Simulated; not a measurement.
# Sr4O8Ga4F, PBE: a self-consistent calculation at fixed positions

Program: an electronic-structure code (development build), plane waves with its own PAW datasets. The cell is a crystal's, with a point defect. It was generated, and needn't be a real material.

## Input

Lengths are in Å, energies in eV and positions fractional. Keys for the starting density, mixing and convergence are left out.

```yaml
crystal:
  lattice:
    - [6.062736, -0.113116, -0.122718]
    - [-0.148256, 7.595918, 0.09763]
    - [-0.118254, 0.071779, 5.464804]
  atoms:
    - { symbol: Sr, position: [0.571282, 0.878521, 0.021693] }
    - { symbol: Sr, position: [0.437624, 0.121399, 0.505564] }
    - { symbol: Sr, position: [0.944241, 0.381393, 0.512522] }
    - { symbol: Sr, position: [0.063158, 0.621854, 0.016168] }
    - { symbol: O, position: [0.388589, 0.161849, 0.079488] }
    - { symbol: O, position: [0.61493, 0.837946, 0.580187] }
    - { symbol: O, position: [0.114616, 0.664237, 0.574357] }
    - { symbol: O, position: [0.884244, 0.332672, 0.083949] }
    - { symbol: O, position: [0.96408, 0.914355, 0.155276] }
    - { symbol: O, position: [0.036883, 0.084373, 0.66238] }
    - { symbol: O, position: [0.535843, 0.410645, 0.661569] }
    - { symbol: O, position: [0.463187, 0.588518, 0.157696] }
    - { symbol: Ga, position: [0.067021, 0.125928, 0.005394] }
    - { symbol: Ga, position: [0.93295, 0.873295, 0.508654] }
    - { symbol: Ga, position: [0.437644, 0.626767, 0.497197] }
    - { symbol: Ga, position: [0.562733, 0.375695, 0.000646] }
    - { symbol: F, position: [0.245063, 0.818735, 0.650348] }
kpoints:
  mp_grid: { grid: [3, 3, 4], shift: [0.5, 0.5, 0.0] }
magnetization:
  spin_polarized: false
scf:
  occupations: { method: fermi_dirac }
  lower_state_search: "off"
hamiltonian:
  pseudopotentials: { kind: paw }
  xc: pbe
basis:
  ecutwfc: 420
```

## Result

- Free energy: -34659.0592 eV per cell, -2038.7682 eV per atom (its zero depends on the PAW datasets)
- Energy extrapolated to zero smearing: -34658.9842 eV per cell
- Valence electrons: 147
- k-points at the start of the run: 19
- Spin: not polarised

Electrons near each atom are the smooth valence density's integral over a sphere (radii in Å: Sr 1.40, O 0.95, Ga 1.40, F 0.96). The spheres may overlap, only waves up to 11 Å⁻¹ are summed, and the values aren't ionic charges.

| Atom | Electrons |
|---|---|
| Sr 1 | 8.18 |
| Sr 2 | 8.19 |
| Sr 3 | 8.21 |
| Sr 4 | 8.16 |
| O 5 | 5.70 |
| O 6 | 5.69 |
| O 7 | 5.88 |
| O 8 | 5.67 |
| O 9 | 5.71 |
| O 10 | 5.72 |
| O 11 | 5.71 |
| O 12 | 5.71 |
| Ga 13 | 12.74 |
| Ga 14 | 12.77 |
| Ga 15 | 12.75 |
| Ga 16 | 12.72 |
| F 17 | 6.97 |

Long-wave Fourier components of the smooth valence density, as its integral over the cell times exp(-iG·r), in electrons:

| h k l | d, Å | Re | Im |
|---|---|---|---|
| 0 1 0 | 7.590 | 3.02 | 6.34 |
| 1 0 0 | 6.055 | 0.14 | -6.41 |
| 0 0 1 | 5.460 | -3.74 | 4.26 |
| 1 -1 0 | 4.822 | 14.2 | -2.53 |
| 1 1 0 | 4.650 | 24.3 | -1.98 |
| 0 1 1 | 4.485 | -4.30 | -23.1 |
| 0 1 -1 | 4.381 | 1.69 | -27.8 |
| 1 0 -1 | 4.141 | -4.76 | 2.81 |
| 1 0 1 | 3.974 | 4.42 | 4.41 |
| 0 2 0 | 3.795 | -3.24 | 4.52 |
| 1 -1 -1 | 3.705 | 0.48 | -3.68 |
| 1 1 -1 | 3.569 | -3.86 | -11.8 |
| 1 -1 1 | 3.530 | 6.98 | -10.3 |
| 1 1 1 | 3.512 | -0.74 | -2.35 |

This state isn't known to be the ground state.
